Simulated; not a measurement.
# Ca4C6Li2H2, r2SCAN: a self-consistent calculation at fixed positions

Program: an electronic-structure code (development build), plane waves with its own PAW datasets. The cell matches entry 4103659 of the Crystallography Open Database, at 0.977 times its volume per atom.

## Input

Lengths are in Å, energies in eV and positions fractional. Keys for the starting density, mixing and convergence are left out.

```yaml
crystal:
  lattice:
    - [6.771306, 0.0, 0.0]
    - [0.0, 6.771306, 0.0]
    - [0.0, 0.0, 3.723047]
  atoms:
    - { symbol: Ca, position: [0.18142, 0.68142, 0.5] }
    - { symbol: Ca, position: [0.31858, 0.18142, 0.5] }
    - { symbol: Ca, position: [0.81858, 0.31858, 0.5] }
    - { symbol: Ca, position: [0.68142, 0.81858, 0.5] }
    - { symbol: C, position: [0.63735, 0.13735, 0.0] }
    - { symbol: C, position: [0.86265, 0.63735, 0.0] }
    - { symbol: C, position: [0.36265, 0.86265, 0.0] }
    - { symbol: C, position: [0.13735, 0.36265, 0.0] }
    - { symbol: C, position: [0.0, 0.5, 0.0] }
    - { symbol: C, position: [0.5, 0.0, 0.0] }
    - { symbol: Li, position: [0.0, 0.0, 0.0] }
    - { symbol: Li, position: [0.5, 0.5, 0.0] }
    - { symbol: H, position: [0.0, 0.0, 0.5] }
    - { symbol: H, position: [0.5, 0.5, 0.5] }
kpoints:
  mp_grid: { grid: [3, 3, 5], shift: [0.0, 0.0, 0.5] }
magnetization:
  spin_polarized: false
scf:
  occupations: { method: fermi_dirac }
  lower_state_search: "off"
hamiltonian:
  pseudopotentials: { kind: paw }
  xc: r2scan
basis:
  ecutwfc: 500
```

## Result

- Free energy: -9244.1428 eV per cell, -660.2959 eV per atom (its zero depends on the PAW datasets)
- Energy extrapolated to zero smearing: -9244.1428 eV per cell
- Valence electrons: 72
- k-points at the start of the run: 9
- Spin: not polarised

Electrons near each atom are the smooth valence density's integral over a sphere (radii in Å: Ca 1.40, C 1.06, Li 1.40, H 0.66). The spheres may overlap, only waves up to 11 Å⁻¹ are summed, and the values aren't ionic charges.

| Atom | Electrons |
|---|---|
| Ca 1 | 8.56 |
| Ca 2 | 8.56 |
| Ca 3 | 8.56 |
| Ca 4 | 8.56 |
| C 5 | 4.21 |
| C 6 | 4.21 |
| C 7 | 4.21 |
| C 8 | 4.21 |
| C 9 | 4.79 |
| C 10 | 4.79 |
| Li 11 | 2.83 |
| Li 12 | 2.83 |
| H 13 | 0.68 |
| H 14 | 0.68 |

Long-wave Fourier components of the smooth valence density, as its integral over the cell times exp(-iG·r), in electrons:

| h k l | d, Å | Re | Im |
|---|---|---|---|
| 1 1 0 | 4.788 | -10.8 | 0.00 |
| 1 -1 0 | 4.788 | -10.8 | 0.00 |
| 0 0 1 | 3.723 | -6.41 | 0.00 |
| 0 2 0 | 3.386 | -7.30 | 0.00 |
| 2 0 0 | 3.386 | -7.30 | 0.00 |
| 1 2 0 | 3.028 | -8.09 | 0.00 |
| 1 -2 0 | 3.028 | 8.09 | 0.00 |
| 2 1 0 | 3.028 | 8.09 | 0.00 |
| 2 -1 0 | 3.028 | -8.09 | 0.00 |
| 1 1 1 | 2.939 | -2.49 | 0.00 |
| 1 1 -1 | 2.939 | -2.49 | 0.00 |
| 1 -1 1 | 2.939 | -2.49 | 0.00 |
| 1 -1 -1 | 2.939 | -2.49 | 0.00 |
| 0 2 1 | 2.505 | 16.8 | 0.00 |

This state isn't known to be the ground state.
